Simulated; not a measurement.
# Eu3CoO, PBE: a self-consistent calculation at fixed positions

Program: an electronic-structure code (development build), plane waves with its own PAW datasets. The cell is a known structure type with other elements put in, at an estimated volume. It was generated, and needn't be a real material.

## Input

Lengths are in Å, energies in eV and positions fractional. Keys for the starting density, mixing and convergence are left out.

```yaml
crystal:
  lattice:
    - [4.83838229, 0.0, 0.0]
    - [0.0, 4.83838229, 0.0]
    - [0.0, 0.0, 4.83838229]
  atoms:
    - { symbol: Eu, position: [0.5, 0.0, 0.0] }
    - { symbol: Eu, position: [0.0, 0.5, 0.0] }
    - { symbol: Eu, position: [0.0, 0.0, 0.5] }
    - { symbol: Co, position: [0.5, 0.5, 0.5] }
    - { symbol: O, position: [0.0, 0.0, 0.0] }
kpoints:
  mp_grid: { grid: [4, 4, 4], shift: [0.5, 0.5, 0.5] }
magnetization:
  spin_polarized: true
scf:
  occupations: { method: fermi_dirac, width: 0.0112 }
hamiltonian:
  pseudopotentials: { kind: paw }
  xc: pbe
basis:
  ecutwfc: 420
```

## Result

- Free energy: -31995.0070 eV per cell, -6399.0014 eV per atom (its zero depends on the PAW datasets)
- Energy extrapolated to zero smearing: -31995.0039 eV per cell
- Valence electrons: 74
- k-points at the start of the run: 4
- Spin: collinear
- Total spin moment of the cell: about 20.5 μB

Electrons near each atom are the smooth valence density's integral over a sphere (radii in Å: Eu 1.40, Co 1.39, O 0.95). The spheres may overlap, only waves up to 11 Å⁻¹ are summed, and the values aren't ionic charges. The spin moments are the program's own, from other spheres that don't overlap.

| Atom | Electrons | Spin moment, μB |
|---|---|---|
| Eu 1 | 14.89 | 6.58 |
| Eu 2 | 14.89 | 6.58 |
| Eu 3 | 14.89 | 6.58 |
| Co 4 | 16.09 | -1.54 |
| O 5 | 5.72 | -0.06 |

Long-wave Fourier components of the smooth valence density, as its integral over the cell times exp(-iG·r), in electrons:

| h k l | d, Å | Re | Im |
|---|---|---|---|
| 0 0 1 | 4.838 | 3.56 | 0.00 |
| 0 1 0 | 4.838 | 3.56 | 0.00 |
| 1 0 0 | 4.838 | 3.56 | 0.00 |
| 0 1 1 | 3.421 | 7.43 | 0.00 |
| 0 1 -1 | 3.421 | 7.43 | 0.00 |
| 1 0 1 | 3.421 | 7.43 | 0.00 |
| 1 0 -1 | 3.421 | 7.43 | 0.00 |
| 1 1 0 | 3.421 | 7.43 | 0.00 |
| 1 -1 0 | 3.421 | 7.43 | 0.00 |
| 1 1 1 | 2.793 | -35.0 | 0.00 |
| 1 1 -1 | 2.793 | -35.0 | 0.00 |
| 1 -1 1 | 2.793 | -35.0 | 0.00 |
| 1 -1 -1 | 2.793 | -35.0 | 0.00 |
| 0 0 2 | 2.419 | 38.3 | 0.00 |

This state isn't known to be the ground state.
